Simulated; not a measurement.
# Ag2Se2Be2, r2SCAN: a self-consistent calculation at fixed positions

Program: an electronic-structure code (development build), plane waves with its own PAW datasets. The cell is a known structure type with other elements put in, at an estimated volume. It was generated, and needn't be a real material.

## Input

Lengths are in Å, energies in eV and positions fractional. Keys for the starting density, mixing and convergence are left out.

```yaml
crystal:
  lattice:
    - [3.892043, 0.0, 0.0]
    - [0.0, 3.892043, 0.0]
    - [0.0, 0.0, 6.535532]
  atoms:
    - { symbol: Ag, position: [0.0, 0.0, 0.0] }
    - { symbol: Ag, position: [0.5, 0.5, 0.0] }
    - { symbol: Se, position: [0.0, 0.5, 0.2158] }
    - { symbol: Se, position: [0.5, 0.0, 0.7842] }
    - { symbol: Be, position: [0.0, 0.5, 0.6579] }
    - { symbol: Be, position: [0.5, 0.0, 0.3421] }
kpoints:
  mp_grid: { grid: [5, 5, 3], shift: [0.5, 0.5, 0.0] }
magnetization:
  spin_polarized: false
scf:
  occupations: { method: fermi_dirac, width: 0.0782 }
  lower_state_search: "off"
hamiltonian:
  pseudopotentials: { kind: paw }
  xc: r2scan
basis:
  ecutwfc: 500
```

## Result

- Free energy: -26343.8430 eV per cell, -4390.6405 eV per atom (its zero depends on the PAW datasets)
- Energy extrapolated to zero smearing: -26343.8180 eV per cell
- Valence electrons: 74
- k-points at the start of the run: 12
- Spin: not polarised

Electrons near each atom are the smooth valence density's integral over a sphere (radii in Å: Ag 1.40, Se 1.40, Be 1.31). The spheres may overlap, only waves up to 11 Å⁻¹ are summed, and the values aren't ionic charges.

| Atom | Electrons |
|---|---|
| Ag 1 | 18.69 |
| Ag 2 | 18.69 |
| Se 3 | 15.46 |
| Se 4 | 15.46 |
| Be 5 | 1.20 |
| Be 6 | 1.20 |

Long-wave Fourier components of the smooth valence density, as its integral over the cell times exp(-iG·r), in electrons:

| h k l | d, Å | Re | Im |
|---|---|---|---|
| 0 0 1 | 6.535 | 39.0 | 0.00 |
| 0 1 1 | 3.344 | 0.00 | 21.7 |
| 0 1 -1 | 3.344 | 0.00 | -21.7 |
| 1 0 1 | 3.344 | 0.00 | -21.7 |
| 1 0 -1 | 3.344 | 0.00 | 21.7 |
| 0 0 2 | 3.268 | 5.34 | 0.00 |
| 1 1 0 | 2.752 | 2.52 | 0.00 |
| 1 -1 0 | 2.752 | 2.52 | 0.00 |
| 1 1 1 | 2.536 | 18.1 | 0.00 |
| 1 1 -1 | 2.536 | 18.1 | 0.00 |
| 1 -1 1 | 2.536 | 18.1 | 0.00 |
| 1 -1 -1 | 2.536 | 18.1 | 0.00 |
| 0 1 2 | 2.503 | 0.00 | 8.14 |
| 0 1 -2 | 2.503 | 0.00 | -8.14 |

This state isn't known to be the ground state.
